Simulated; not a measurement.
# Rb2PbSe6, PBE: a self-consistent calculation at fixed positions

Program: an electronic-structure code (development build), plane waves with its own PAW datasets. The cell is a known structure type with other elements put in, at an estimated volume. It was generated, and needn't be a real material.

## Input

Lengths are in Å, energies in eV and positions fractional. Keys for the starting density, mixing and convergence are left out.

```yaml
crystal:
  lattice:
    - [0.0, 5.141928, 5.141928]
    - [5.141928, 0.0, 5.141928]
    - [5.141928, 5.141928, 0.0]
  atoms:
    - { symbol: Rb, position: [0.25, 0.25, 0.25] }
    - { symbol: Rb, position: [0.75, 0.75, 0.75] }
    - { symbol: Pb, position: [0.0, 0.0, 0.0] }
    - { symbol: Se, position: [0.76, 0.24, 0.24] }
    - { symbol: Se, position: [0.24, 0.76, 0.24] }
    - { symbol: Se, position: [0.24, 0.76, 0.76] }
    - { symbol: Se, position: [0.76, 0.24, 0.76] }
    - { symbol: Se, position: [0.24, 0.24, 0.76] }
    - { symbol: Se, position: [0.76, 0.76, 0.24] }
kpoints:
  mp_grid: { grid: [3, 3, 3], shift: [0.0, 0.0, 0.0] }
magnetization:
  spin_polarized: false
scf:
  occupations: { method: fermi_dirac, width: 0.0221 }
  lower_state_search: "off"
hamiltonian:
  pseudopotentials: { kind: paw }
  xc: pbe
basis:
  ecutwfc: 420
```

## Result

- Free energy: -51253.3624 eV per cell, -5694.8180 eV per atom (its zero depends on the PAW datasets)
- Energy extrapolated to zero smearing: -51253.3442 eV per cell
- Valence electrons: 128
- k-points at the start of the run: 4
- Spin: not polarised

Electrons near each atom are the smooth valence density's integral over a sphere (radii in Å: Rb 1.40, Pb 1.40, Se 1.40). The spheres may overlap, only waves up to 11 Å⁻¹ are summed, and the values aren't ionic charges.

| Atom | Electrons |
|---|---|
| Rb 1 | 7.45 |
| Rb 2 | 7.45 |
| Pb 3 | 12.64 |
| Se 4 | 14.85 |
| Se 5 | 14.85 |
| Se 6 | 14.85 |
| Se 7 | 14.85 |
| Se 8 | 14.85 |
| Se 9 | 14.85 |

Long-wave Fourier components of the smooth valence density, as its integral over the cell times exp(-iG·r), in electrons:

| h k l | d, Å | Re | Im |
|---|---|---|---|
| 1 1 1 | 5.937 | 16.9 | 0.00 |
| 0 0 1 | 5.937 | 16.9 | 0.00 |
| 0 1 0 | 5.937 | 16.9 | 0.00 |
| 1 0 0 | 5.937 | 16.9 | 0.00 |
| 0 1 1 | 5.142 | 25.4 | 0.00 |
| 1 0 1 | 5.142 | 25.4 | 0.00 |
| 1 1 0 | 5.142 | 25.4 | 0.00 |
| 1 1 2 | 3.636 | -4.85 | 0.00 |
| 1 2 1 | 3.636 | -4.85 | 0.00 |
| 1 -1 0 | 3.636 | -4.85 | 0.00 |
| 2 1 1 | 3.636 | -4.85 | 0.00 |
| 0 1 -1 | 3.636 | -4.85 | 0.00 |
| 1 0 -1 | 3.636 | -4.85 | 0.00 |
| 0 1 2 | 3.101 | 6.32 | 0.00 |

This state isn't known to be the ground state.
